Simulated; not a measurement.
# F3BiMn, r2SCAN with spin-orbit coupling: a self-consistent calculation at fixed positions

Program: an electronic-structure code (development build), plane waves with its own PAW datasets. The cell is a known structure type with other elements put in, then strained and with its atoms displaced. It was generated, and needn't be a real material.

## Input

Lengths are in Å, energies in eV and positions fractional. Keys for the starting density, mixing and convergence are left out.

```yaml
crystal:
  lattice:
    - [4.218076, -0.005247, 0.01069]
    - [-0.005247, 4.12486, -0.026086]
    - [0.01069, -0.026086, 4.139675]
  atoms:
    - { symbol: F, position: [0.49683, 0.023422, 0.995425] }
    - { symbol: F, position: [0.033785, 0.490588, 0.019975] }
    - { symbol: F, position: [0.026206, 0.97333, 0.513293] }
    - { symbol: Bi, position: [0.52425, 0.493535, 0.524897] }
    - { symbol: Mn, position: [0.000166, 0.003569, 0.994973], spin: 4.5, spin_axis: [-0.56199, -0.73233, -0.38453] }
kpoints:
  mp_grid: { grid: [4, 5, 4], shift: [0.0, 0.5, 0.5] }
magnetization:
  noncollinear: true
  spin_orbit: true
scf:
  occupations: { method: fermi_dirac }
hamiltonian:
  pseudopotentials: { kind: paw_fr }
  xc: r2scan
basis:
  ecutwfc: 500
```

## Result

- Free energy: -18711.0446 eV per cell, -3742.2089 eV per atom (its zero depends on the PAW datasets)
- Energy extrapolated to zero smearing: -18711.0423 eV per cell
- Valence electrons: 51
- k-points at the start of the run: 80
- Spin: spinor wavefunctions
- Total spin moment of the cell: about (-2.8, -3.6, -1.9) μB

Electrons near each atom are the smooth valence density's integral over a sphere (radii in Å: F 0.96, Bi 1.40, Mn 1.40). The spheres may overlap, only waves up to 11 Å⁻¹ are summed, and the values aren't ionic charges. The spin moments are the program's own, under a smooth weight round each atom that overlaps its neighbours', so an atom can show some of a neighbour's spin and they needn't add up to the total.

| Atom | Electrons | Spin moment (x, y, z), μB |
|---|---|---|
| F 1 | 6.74 | -0.17, -0.23, -0.12 |
| F 2 | 6.75 | -0.20, -0.26, -0.14 |
| F 3 | 6.76 | -0.20, -0.26, -0.14 |
| Bi 4 | 12.71 | 0.00, 0.00, 0.00 |
| Mn 5 | 14.29 | -2.43, -3.17, -1.67 |

Long-wave Fourier components of the smooth valence density, as its integral over the cell times exp(-iG·r), in electrons:

| h k l | d, Å | Re | Im |
|---|---|---|---|
| 1 0 0 | 4.218 | 7.70 | -0.89 |
| 0 0 1 | 4.139 | 7.91 | 1.90 |
| 0 1 0 | 4.125 | 7.68 | -0.93 |
| 1 0 1 | 2.962 | 12.1 | -2.79 |
| 1 -1 0 | 2.953 | 12.4 | -2.50 |
| 1 0 -1 | 2.947 | 12.5 | -0.29 |
| 1 1 0 | 2.945 | 12.6 | 0.43 |
| 0 1 -1 | 2.940 | 12.5 | -2.35 |
| 0 1 1 | 2.904 | 12.3 | -1.52 |
| 1 -1 1 | 2.418 | -10.2 | 5.43 |
| 1 1 -1 | 2.406 | -11.3 | -0.31 |
| 1 1 1 | 2.394 | -10.9 | 3.82 |
| 1 -1 -1 | 2.390 | -11.1 | 1.33 |
| 2 0 0 | 2.109 | 24.9 | -4.43 |

This state isn't known to be the ground state.
